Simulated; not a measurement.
# Ho2Si4Co2, PBE: a self-consistent calculation at fixed positions

Program: an electronic-structure code (development build), plane waves with its own PAW datasets. The cell matches entry 1541019 of the Crystallography Open Database, at 0.984 times its volume per atom.

## Input

Lengths are in Å, energies in eV and positions fractional. Keys for the starting density, mixing and convergence are left out.

```yaml
crystal:
  lattice:
    - [1.95525309, 7.98212679, 0.0]
    - [1.95525309, -7.98212679, 0.0]
    - [0.0, 0.0, -3.8727139]
  atoms:
    - { symbol: Ho, position: [0.108, 0.892, 0.75], spin: 4.0 }
    - { symbol: Ho, position: [0.892, 0.108, 0.25], spin: -4.0 }
    - { symbol: Si, position: [0.2534, 0.7466, 0.25] }
    - { symbol: Si, position: [0.7466, 0.2534, 0.75] }
    - { symbol: Si, position: [0.4581, 0.5419, 0.75] }
    - { symbol: Si, position: [0.5419, 0.4581, 0.25] }
    - { symbol: Co, position: [0.6801, 0.3199, 0.25], spin: 3.0 }
    - { symbol: Co, position: [0.3199, 0.6801, 0.75], spin: -3.0 }
kpoints:
  mp_grid: { grid: [5, 5, 5], shift: [0.5, 0.5, 0.5] }
magnetization:
  spin_polarized: true
scf:
  occupations: { method: fermi_dirac }
hamiltonian:
  pseudopotentials: { kind: paw }
  xc: pbe
basis:
  ecutwfc: 420
```

## Result

- Free energy: -35439.6425 eV per cell, -4429.9553 eV per atom (its zero depends on the PAW datasets)
- Energy extrapolated to zero smearing: -35439.5104 eV per cell
- Valence electrons: 92
- k-points at the start of the run: 63 (the crystal's symmetry wasn't imposed)
- Spin: collinear
- Total spin moment of the cell: about 0.0 μB

Electrons near each atom are the smooth valence density's integral over a sphere (radii in Å: Ho 1.40, Si 1.40, Co 1.39). The spheres may overlap, only waves up to 11 Å⁻¹ are summed, and the values aren't ionic charges. The spin moments are the program's own, from other spheres that don't overlap.

| Atom | Electrons | Spin moment, μB |
|---|---|---|
| Ho 1 | 18.97 | 3.69 |
| Ho 2 | 18.97 | -3.69 |
| Si 3 | 4.02 | 0.00 |
| Si 4 | 4.02 | 0.00 |
| Si 5 | 3.73 | 0.00 |
| Si 6 | 3.73 | 0.00 |
| Co 7 | 17.54 | 0.04 |
| Co 8 | 17.54 | -0.04 |

Long-wave Fourier components of the smooth valence density, as its integral over the cell times exp(-iG·r), in electrons:

| h k l | d, Å | Re | Im |
|---|---|---|---|
| 1 -1 0 | 7.982 | -13.4 | 0.00 |
| 2 -2 0 | 3.991 | -28.5 | 0.00 |
| 0 1 0 | 3.798 | 8.65 | 0.00 |
| 1 0 0 | 3.798 | 8.65 | 0.00 |
| 1 -1 1 | 3.484 | 6.59 | 0.00 |
| 1 -1 -1 | 3.484 | -6.58 | 0.00 |
| 1 -2 0 | 3.151 | 11.1 | 0.00 |
| 2 -1 0 | 3.151 | 11.1 | 0.00 |
| 2 -2 1 | 2.779 | 32.8 | 0.00 |
| 2 -2 -1 | 2.779 | -32.8 | 0.00 |
| 0 1 1 | 2.712 | -36.2 | 0.00 |
| 0 1 -1 | 2.712 | 36.2 | 0.00 |
| 1 0 1 | 2.712 | 36.2 | 0.00 |
| 1 0 -1 | 2.712 | -36.2 | 0.00 |

This state isn't known to be the ground state. An open f shell has many self-consistent states, and a run often ends in a higher one.
